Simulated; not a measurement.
# CmO2, r2SCAN: a self-consistent calculation at fixed positions

Program: an electronic-structure code (development build), plane waves with its own PAW datasets. The cell is a known structure type with other elements put in, at an estimated volume. It was generated, and needn't be a real material.

## Input

Lengths are in Å, energies in eV and positions fractional. Keys for the starting density, mixing and convergence are left out.

```yaml
crystal:
  lattice:
    - [0.0, 2.64261585, 2.64261585]
    - [2.64261585, 0.0, 2.64261585]
    - [2.64261585, 2.64261585, 0.0]
  atoms:
    - { symbol: Cm, position: [0.0, 0.0, 0.0], spin: 6.0 }
    - { symbol: O, position: [0.25, 0.25, 0.25] }
    - { symbol: O, position: [0.75, 0.75, 0.75] }
kpoints:
  mp_grid: { grid: [6, 6, 6], shift: [0.0, 0.0, 0.0] }
magnetization:
  spin_polarized: true
scf:
  occupations: { method: fermi_dirac }
hamiltonian:
  pseudopotentials: { kind: paw }
  xc: r2scan
basis:
  ecutwfc: 500
```

## Result

- Free energy: -17340.3415 eV per cell, -5780.1138 eV per atom (its zero depends on the PAW datasets)
- Energy extrapolated to zero smearing: -17340.3154 eV per cell
- Valence electrons: 30
- k-points at the start of the run: 16
- Spin: collinear
- Total spin moment of the cell: about 6.0 μB

Electrons near each atom are the smooth valence density's integral over a sphere (radii in Å: Cm 1.40, O 0.95). The spheres may overlap, only waves up to 11 Å⁻¹ are summed, and the values aren't ionic charges. The spin moments are the program's own, from other spheres that don't overlap.

| Atom | Electrons | Spin moment, μB |
|---|---|---|
| Cm 1 | 15.56 | 5.79 |
| O 2 | 5.77 | -0.13 |
| O 3 | 5.77 | -0.13 |

Long-wave Fourier components of the smooth valence density, as its integral over the cell times exp(-iG·r), in electrons:

| h k l | d, Å | Re | Im |
|---|---|---|---|
| 0 0 1 | 3.051 | 9.72 | 0.00 |
| 0 1 0 | 3.051 | 9.72 | 0.00 |
| 1 0 0 | 3.051 | 9.72 | 0.00 |
| 1 1 1 | 3.051 | 9.72 | 0.00 |
| 0 1 1 | 2.643 | -0.05 | 0.00 |
| 1 0 1 | 2.643 | -0.05 | 0.00 |
| 1 1 0 | 2.643 | -0.05 | 0.00 |
| 0 1 -1 | 1.869 | 10.2 | 0.00 |
| 1 0 -1 | 1.869 | 10.2 | 0.00 |
| 1 1 2 | 1.869 | 10.2 | 0.00 |
| 1 2 1 | 1.869 | 10.2 | 0.00 |
| 1 -1 0 | 1.869 | 10.2 | 0.00 |
| 2 1 1 | 1.869 | 10.2 | 0.00 |
| 1 1 -1 | 1.594 | 3.19 | 0.00 |

This state isn't known to be the ground state. An open f shell has many self-consistent states, and a run often ends in a higher one.
